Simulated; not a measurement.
# Au3In3La3, HSE06: a self-consistent calculation at fixed positions

Program: an electronic-structure code (development build), plane waves with its own PAW datasets. The cell is strained, with displaced atoms. It was generated, and needn't be a real material.

## Input

Lengths are in Å, energies in eV and positions fractional. Keys for the starting density, mixing and convergence are left out.

```yaml
crystal:
  lattice:
    - [7.727578, -0.108469, -0.112327]
    - [-3.957726, 6.768779, 0.007379]
    - [-0.062727, -0.031457, 4.380909]
  atoms:
    - { symbol: Au, position: [0.995674, 0.995883, 0.497496] }
    - { symbol: In, position: [0.248343, 0.004876, 0.989085] }
    - { symbol: In, position: [0.747727, 0.749386, 0.002403] }
    - { symbol: In, position: [0.007996, 0.262874, 0.002037] }
    - { symbol: Au, position: [0.336645, 0.66521, 0.00461] }
    - { symbol: Au, position: [0.673501, 0.329933, 0.993714] }
    - { symbol: La, position: [0.587078, 0.007967, 0.499941] }
    - { symbol: La, position: [0.409642, 0.407598, 0.510537] }
    - { symbol: La, position: [0.000823, 0.584438, 0.489535] }
kpoints:
  mp_grid: { grid: [2, 2, 3], shift: [0, 0, 0] }
magnetization:
  spin_polarized: false
scf:
  occupations: { method: gaussian, width: 0.1238 }
hamiltonian:
  pseudopotentials: { kind: paw }
  xc: hse06
basis:
  ecutwfc: 420
```

## Result

The hybrid ran on the mesh above. Its free energy and density were then corrected to a 3×3×4 mesh, by adding the change that a PBE run showed between the two meshes.

- Free energy: -75032.8902 eV per cell, -8336.9878 eV per atom (its zero depends on the PAW datasets)
- Valence electrons: 129
- k-points at the start of the run: 8
- Spin: not polarised

Electrons near each atom are the smooth valence density's integral over a sphere (radii in Å: Au 1.40, In 1.40, La 1.40). The spheres may overlap, only waves up to 11 Å⁻¹ are summed, and the values aren't ionic charges.

| Atom | Electrons |
|---|---|
| Au 1 | 17.93 |
| In 2 | 11.50 |
| In 3 | 11.49 |
| In 4 | 11.51 |
| Au 5 | 17.95 |
| Au 6 | 17.96 |
| La 7 | 8.14 |
| La 8 | 8.14 |
| La 9 | 8.15 |

Long-wave Fourier components of the smooth valence density, as its integral over the cell times exp(-iG·r), in electrons:

| h k l | d, Å | Re | Im |
|---|---|---|---|
| 1 -1 0 | 6.778 | 4.64 | 0.65 |
| 0 1 0 | 6.712 | 4.61 | -0.93 |
| 1 0 0 | 6.614 | 5.70 | 0.23 |
| 0 0 1 | 4.379 | 25.1 | 0.32 |
| 1 -2 0 | 3.920 | 27.0 | -10.9 |
| 2 -1 0 | 3.861 | 26.1 | 5.32 |
| 1 1 0 | 3.825 | 24.4 | -6.92 |
| 1 -1 -1 | 3.709 | -16.3 | 0.71 |
| 1 0 -1 | 3.707 | -14.8 | 0.76 |
| 0 1 -1 | 3.693 | -16.7 | -0.63 |
| 1 -1 1 | 3.648 | -13.5 | 1.18 |
| 0 1 1 | 3.643 | -14.2 | 0.04 |
| 1 0 1 | 3.598 | -14.4 | -1.26 |
| 2 -2 0 | 3.389 | 2.18 | 0.19 |

This state isn't known to be the ground state.
